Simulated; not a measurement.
# Zn2Te2, PBE: a self-consistent calculation at fixed positions

Program: an electronic-structure code (development build), plane waves with its own PAW datasets. The cell is strained, with displaced atoms. It was generated, and needn't be a real material.

## Input

Lengths are in Å, energies in eV and positions fractional. Keys for the starting density, mixing and convergence are left out.

```yaml
crystal:
  lattice:
    - [-2.958459, 6.019716, 3.005808]
    - [2.97211, 0.002437, 3.014585]
    - [2.975728, 3.019083, -0.001181]
  atoms:
    - { symbol: Zn, position: [0.991526, 0.077886, 0.909153] }
    - { symbol: Zn, position: [0.527204, 0.509286, 0.010794] }
    - { symbol: Te, position: [0.121762, 0.372701, 0.26278] }
    - { symbol: Te, position: [0.626169, 0.860146, 0.274795] }
kpoints:
  mp_grid: { grid: [3, 5, 5], shift: [0.0, 0.0, 0.5] }
magnetization:
  spin_polarized: false
scf:
  occupations: { method: fermi_dirac }
  lower_state_search: "off"
hamiltonian:
  pseudopotentials: { kind: paw }
  xc: pbe
basis:
  ecutwfc: 420
```

## Result

- Free energy: -20598.9390 eV per cell, -5149.7347 eV per atom (its zero depends on the PAW datasets)
- Energy extrapolated to zero smearing: -20598.9389 eV per cell
- Valence electrons: 56
- k-points at the start of the run: 38
- Spin: not polarised

Electrons near each atom are the smooth valence density's integral over a sphere (radii in Å: Zn 1.40, Te 1.40). The spheres may overlap, only waves up to 11 Å⁻¹ are summed, and the values aren't ionic charges.

| Atom | Electrons |
|---|---|
| Zn 1 | 11.52 |
| Zn 2 | 11.38 |
| Te 3 | 14.29 |
| Te 4 | 14.33 |

Long-wave Fourier components of the smooth valence density, as the integral over the cell of the density times exp(-iG·r), in electrons:

| h k l | d, Å | Re | Im |
|---|---|---|---|
| 1 0 0 | 6.911 | 0.47 | 2.69 |
| 1 0 1 | 3.635 | -0.82 | 6.68 |
| 0 1 0 | 3.631 | -1.69 | -3.22 |
| 0 1 1 | 3.596 | 0.07 | 1.94 |
| 0 0 1 | 3.468 | 14.1 | -16.7 |
| 1 1 1 | 3.466 | 18.8 | 19.7 |
| 1 -1 0 | 3.462 | 17.7 | 24.7 |
| 2 0 0 | 3.455 | 17.8 | -23.1 |
| 2 0 1 | 3.014 | -4.46 | 3.91 |
| 1 1 0 | 3.013 | -3.01 | -6.63 |
| 1 -1 -1 | 2.970 | -1.88 | -1.94 |
| 2 1 1 | 2.763 | 0.39 | 5.48 |
| 1 0 -1 | 2.747 | -0.74 | -3.39 |
| 2 -1 0 | 2.743 | -1.89 | 7.60 |

This state isn't known to be the ground state.
